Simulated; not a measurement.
# Se6I2B4, a composed functional: a self-consistent calculation at fixed positions

Program: an electronic-structure code (development build), plane waves with its own PAW datasets. The cell is a known structure type with other elements put in, then strained and with its atoms displaced. It was generated, and needn't be a real material.

## Input

Lengths are in Å, energies in eV and positions fractional. Keys for the starting density, mixing and convergence are left out.

```yaml
crystal:
  lattice:
    - [-0.053762, 4.46885, 0.060796]
    - [6.896724, -2.317461, 0.061848]
    - [-0.127622, -0.129909, -9.473976]
  atoms:
    - { symbol: Se, position: [0.198023, 0.397267, 0.453594] }
    - { symbol: Se, position: [0.748991, 0.578483, 0.976626] }
    - { symbol: Se, position: [0.215647, 0.440915, 0.006026] }
    - { symbol: Se, position: [0.803535, 0.599824, 0.535369] }
    - { symbol: I, position: [0.055894, 0.062624, 0.734534] }
    - { symbol: I, position: [0.934175, 0.950713, 0.256704] }
    - { symbol: Se, position: [0.285595, 0.596186, 0.771316] }
    - { symbol: Se, position: [0.705852, 0.444052, 0.258882] }
    - { symbol: B, position: [0.414363, 0.697344, 0.569905] }
    - { symbol: B, position: [0.631922, 0.280342, 0.068438] }
    - { symbol: B, position: [0.417043, 0.722755, 0.938395] }
    - { symbol: B, position: [0.614626, 0.268445, 0.425624] }
kpoints:
  mp_grid: { grid: [4, 3, 2], shift: [0.0, 0.0, 0.0] }
magnetization:
  spin_polarized: false
scf:
  occupations: { method: gaussian, width: 0.1214 }
  lower_state_search: "off"
hamiltonian:
  pseudopotentials: { kind: paw }
  xc: { exchange: { b88: 0.64, slater: 0.36 }, correlation: lyp }
basis:
  ecutwfc: 420
```

## Result

- Free energy: -48071.3402 eV per cell, -4005.9450 eV per atom (its zero depends on the PAW datasets)
- Energy extrapolated to zero smearing: -48071.3062 eV per cell
- Valence electrons: 142
- k-points at the start of the run: 14
- Spin: not polarised

Electrons near each atom are the smooth valence density's integral over a sphere (radii in Å: Se 1.40, I 1.40, B 1.15). The spheres may overlap, only waves up to 11 Å⁻¹ are summed, and the values aren't ionic charges.

| Atom | Electrons |
|---|---|
| Se 1 | 14.93 |
| Se 2 | 15.29 |
| Se 3 | 15.30 |
| Se 4 | 15.00 |
| I 5 | 14.97 |
| I 6 | 14.97 |
| Se 7 | 15.42 |
| Se 8 | 15.16 |
| B 9 | 2.49 |
| B 10 | 2.32 |
| B 11 | 2.97 |
| B 12 | 2.40 |

Long-wave Fourier components of the smooth valence density, as its integral over the cell times exp(-iG·r), in electrons:

| h k l | d, Å | Re | Im |
|---|---|---|---|
| 0 0 1 | 9.469 | -0.11 | 0.30 |
| 0 1 0 | 6.866 | -49.1 | 3.36 |
| 0 1 -1 | 5.633 | 5.97 | 2.85 |
| 0 1 1 | 5.488 | -17.8 | 3.85 |
| 0 0 2 | 4.734 | 1.71 | 7.96 |
| 1 -1 0 | 4.279 | 32.5 | 2.88 |
| 1 0 0 | 4.217 | 22.3 | 1.57 |
| 0 1 -2 | 3.949 | -44.5 | 8.39 |
| 1 -1 -1 | 3.926 | 15.6 | 6.69 |
| 1 0 -1 | 3.903 | -33.5 | -2.38 |
| 1 -1 1 | 3.873 | -19.5 | 1.25 |
| 0 1 2 | 3.849 | -38.4 | -8.28 |
| 1 0 1 | 3.804 | 19.2 | -1.54 |
| 0 2 0 | 3.433 | 46.7 | -7.17 |

This state isn't known to be the ground state.
